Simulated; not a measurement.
# Yb2N4H8, PBE: a self-consistent calculation at fixed positions

Program: an electronic-structure code (development build), plane waves with its own PAW datasets. The cell is strained, with displaced atoms. It was generated, and needn't be a real material.

## Input

Lengths are in Å, energies in eV and positions fractional. Keys for the starting density, mixing and convergence are left out.

```yaml
crystal:
  lattice:
    - [0.023561, 5.210639, 0.048211]
    - [5.386547, 0.023561, 0.112532]
    - [2.592295, 2.568792, -5.165734]
  atoms:
    - { symbol: Yb, position: [0.003189, 0.000841, 0.000505] }
    - { symbol: Yb, position: [0.750398, 0.247425, 0.50127] }
    - { symbol: "N", position: [0.250589, 0.251374, 0.501775] }
    - { symbol: "N", position: [0.002295, 0.49927, 0.002983] }
    - { symbol: "N", position: [0.502309, 0.001507, 0.994205] }
    - { symbol: "N", position: [0.747486, 0.751478, 0.499273] }
    - { symbol: H, position: [0.312099, 0.46113, 0.381568] }
    - { symbol: H, position: [0.217654, 0.558761, 0.882178] }
    - { symbol: H, position: [0.305827, 0.156907, 0.384316] }
    - { symbol: H, position: [0.899, 0.56303, 0.880384] }
    - { symbol: H, position: [0.443912, 0.097456, 0.119575] }
    - { symbol: H, position: [0.531466, 0.692055, 0.619634] }
    - { symbol: H, position: [0.444184, 0.786142, 0.118496] }
    - { symbol: H, position: [0.850883, 0.693519, 0.61561] }
kpoints:
  mp_grid: { grid: [4, 4, 4], shift: [0.5, 0.0, 0.0] }
magnetization:
  spin_polarized: false
scf:
  occupations: { method: fermi_dirac }
  lower_state_search: "off"
hamiltonian:
  pseudopotentials: { kind: paw }
  xc: pbe
basis:
  ecutwfc: 420
```

## Result

- Free energy: -29260.2843 eV per cell, -2090.0203 eV per atom (its zero depends on the PAW datasets)
- Energy extrapolated to zero smearing: -29260.2071 eV per cell
- Valence electrons: 76
- k-points at the start of the run: 32
- Spin: not polarised

Electrons near each atom are the smooth valence density's integral over a sphere (radii in Å: Yb 1.40, N 1.02, H 0.66). The spheres may overlap, only waves up to 11 Å⁻¹ are summed, and the values aren't ionic charges.

| Atom | Electrons |
|---|---|
| Yb 1 | 22.01 |
| Yb 2 | 22.01 |
| N 3 | 5.23 |
| N 4 | 5.16 |
| N 5 | 5.15 |
| N 6 | 5.20 |
| H 7 | 0.92 |
| H 8 | 0.94 |
| H 9 | 0.99 |
| H 10 | 0.90 |
| H 11 | 0.91 |
| H 12 | 0.94 |
| H 13 | 0.88 |
| H 14 | 0.95 |

Long-wave Fourier components of the smooth valence density, as its integral over the cell times exp(-iG·r), in electrons:

| h k l | d, Å | Re | Im |
|---|---|---|---|
| 0 0 1 | 5.242 | -0.03 | 0.21 |
| 0 1 0 | 4.873 | 19.2 | -19.0 |
| 0 1 1 | 4.708 | 18.5 | 18.7 |
| 1 0 0 | 4.700 | 18.6 | 18.3 |
| 1 0 1 | 4.632 | 18.5 | -19.2 |
| 1 1 1 | 3.759 | 0.03 | -0.61 |
| 1 -1 0 | 3.728 | 0.08 | 0.31 |
| 1 1 0 | 3.119 | 17.2 | -0.02 |
| 1 -1 1 | 3.062 | 17.2 | -0.81 |
| 1 -1 -1 | 3.015 | 17.1 | -0.33 |
| 1 1 2 | 2.995 | 17.1 | -0.48 |
| 0 1 -1 | 2.989 | 17.4 | 17.6 |
| 1 0 -1 | 2.927 | 17.7 | -17.7 |
| 1 0 2 | 2.878 | 17.6 | 16.6 |

This state isn't known to be the ground state.
